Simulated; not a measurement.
# Cu2CaS2, PBE0: a self-consistent calculation at fixed positions

Program: an electronic-structure code (development build), plane waves with its own PAW datasets. The cell is strained, with displaced atoms. It was generated, and needn't be a real material.

## Input

Lengths are in Å, energies in eV and positions fractional. Keys for the starting density, mixing and convergence are left out.

```yaml
crystal:
  lattice:
    - [1.996357, 3.462349, 0.039161]
    - [-2.012092, 3.471433, 0.029749]
    - [0.015582, 0.065868, 6.541691]
  atoms:
    - { symbol: Cu, position: [0.325996, 0.359278, 0.369383], spin: 1.0 }
    - { symbol: Cu, position: [0.693223, 0.663786, 0.617003], spin: 1.0 }
    - { symbol: Ca, position: [0.00631, 0.998087, 0.003913], spin: 0.0 }
    - { symbol: S, position: [0.282545, 0.387924, 0.71899], spin: 0.0 }
    - { symbol: S, position: [0.760656, 0.593076, 0.236206], spin: 0.0 }
kpoints:
  mp_grid: { grid: [3, 3, 2], shift: [0, 0, 0] }
magnetization:
  spin_polarized: true
scf:
  occupations: { method: fermi_dirac }
hamiltonian:
  pseudopotentials: { kind: paw }
  xc: pbe0
basis:
  ecutwfc: 420
```

## Result

The hybrid ran on the mesh above. Its free energy and density were then corrected to a 5×5×3 mesh, by adding the change that a PBE run showed between the two meshes.

- Free energy: -16876.9028 eV per cell, -3375.3806 eV per atom (its zero depends on the PAW datasets)
- Valence electrons: 60
- k-points at the start of the run: 10
- Spin: collinear, with every site's spin moment under 0.01 μB

Electrons near each atom are the smooth valence density's integral over a sphere (radii in Å: Cu 1.40, Ca 1.40, S 1.32). The spheres may overlap, only waves up to 11 Å⁻¹ are summed, and the values aren't ionic charges.

| Atom | Electrons |
|---|---|
| Cu 1 | 18.69 |
| Cu 2 | 18.61 |
| Ca 3 | 8.44 |
| S 4 | 5.54 |
| S 5 | 5.56 |

Long-wave Fourier components of the smooth valence density, as its integral over the cell times exp(-iG·r), in electrons:

| h k l | d, Å | Re | Im |
|---|---|---|---|
| 0 0 1 | 6.541 | -17.5 | -1.36 |
| 0 1 0 | 3.477 | -16.9 | 1.06 |
| 1 1 0 | 3.466 | -13.1 | 2.19 |
| 1 0 0 | 3.463 | -6.65 | 0.60 |
| 0 0 2 | 3.270 | 0.56 | -1.98 |
| 1 1 1 | 3.088 | 29.7 | -3.18 |
| 1 0 1 | 3.079 | 0.80 | -0.15 |
| 0 1 1 | 3.078 | 4.30 | 0.79 |
| 0 1 -1 | 3.063 | 31.4 | -2.88 |
| 1 0 -1 | 3.043 | 27.7 | -1.39 |
| 1 1 -1 | 3.038 | 3.36 | 0.18 |
| 1 1 2 | 2.403 | -16.1 | 1.14 |
| 1 0 2 | 2.395 | 28.2 | 0.15 |
| 0 1 2 | 2.389 | 27.7 | 0.89 |

This state isn't known to be the ground state.
